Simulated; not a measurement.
# Mg2Ti2O6, r2SCAN +U: a self-consistent calculation at fixed positions

Program: an electronic-structure code (development build), plane waves with its own PAW datasets. The cell is strained, with displaced atoms. It was generated, and needn't be a real material.

## Input

Lengths are in Å, energies in eV and positions fractional. Keys for the starting density, mixing and convergence are left out.

```yaml
crystal:
  lattice:
    - [2.554505, 4.382496, 0.00853]
    - [-2.554133, 4.382281, 0.224902]
    - [-2.752563, 1.584204, 4.675265]
  atoms:
    - { symbol: Mg, position: [0.400792, 0.257076, 0.076547] }
    - { symbol: Mg, position: [0.687772, 0.700879, 0.956228] }
    - { symbol: Ti, position: [0.1472, 0.685267, 0.448106] }
    - { symbol: Ti, position: [0.906092, 0.277824, 0.540818] }
    - { symbol: O, position: [0.580504, 0.244456, 0.696853] }
    - { symbol: O, position: [0.246677, 0.799476, 0.705904] }
    - { symbol: O, position: [0.94995, 0.486413, 0.715821] }
    - { symbol: O, position: [0.431922, 0.773511, 0.271313] }
    - { symbol: O, position: [0.776934, 0.165073, 0.266728] }
    - { symbol: O, position: [0.982123, 0.607173, 0.243475] }
kpoints:
  mp_grid: { grid: [4, 5, 4], shift: [0.0, 0.0, 0.0] }
magnetization:
  spin_polarized: true
scf:
  occupations: { method: tetrahedron }
hamiltonian:
  pseudopotentials: { kind: paw }
  xc: r2scan
  hubbard:
    projectors: all-electron-ortho-atomic
    sites: [{ species: Ti, l: d, u_eff: 3.37 }]
    double_counting: amf
basis:
  ecutwfc: 500
```

## Result

- Free energy: -12286.7029 eV per cell, -1228.6703 eV per atom (its zero depends on the PAW datasets)
- Valence electrons: 80
- k-points at the start of the run: 42
- Spin: collinear, with every site's spin moment under 0.01 μB

Electrons near each atom are the smooth valence density's integral over a sphere (radii in Å: Mg 1.40, Ti 1.40, O 0.95). The spheres may overlap, only waves up to 11 Å⁻¹ are summed, and the values aren't ionic charges.

| Atom | Electrons |
|---|---|
| Mg 1 | 9.53 |
| Mg 2 | 9.60 |
| Ti 3 | 13.06 |
| Ti 4 | 12.47 |
| O 5 | 5.83 |
| O 6 | 5.86 |
| O 7 | 5.82 |
| O 8 | 5.83 |
| O 9 | 5.88 |
| O 10 | 5.97 |

Long-wave Fourier components of the smooth valence density, as the integral over the cell of the density times exp(-iG·r), in electrons:

| h k l | d, Å | Re | Im |
|---|---|---|---|
| 0 0 1 | 4.511 | -7.79 | -2.74 |
| 0 1 1 | 4.311 | 5.95 | -1.24 |
| 1 0 0 | 4.136 | 4.77 | 3.21 |
| 1 1 0 | 4.101 | 2.00 | 1.85 |
| 1 0 -1 | 3.777 | -15.9 | 3.13 |
| 1 1 1 | 3.769 | -11.3 | 1.64 |
| 0 1 0 | 3.527 | -11.0 | 2.22 |
| 0 1 2 | 2.823 | -18.8 | -2.18 |
| 1 0 1 | 2.625 | -17.5 | 5.29 |
| 1 1 -1 | 2.610 | -21.0 | 0.78 |
| 1 -1 -1 | 2.547 | 18.6 | -5.62 |
| 2 1 0 | 2.536 | 8.86 | -7.99 |
| 1 2 1 | 2.528 | 12.4 | -0.35 |
| 1 1 2 | 2.360 | -1.81 | -0.67 |

This state isn't known to be the ground state.
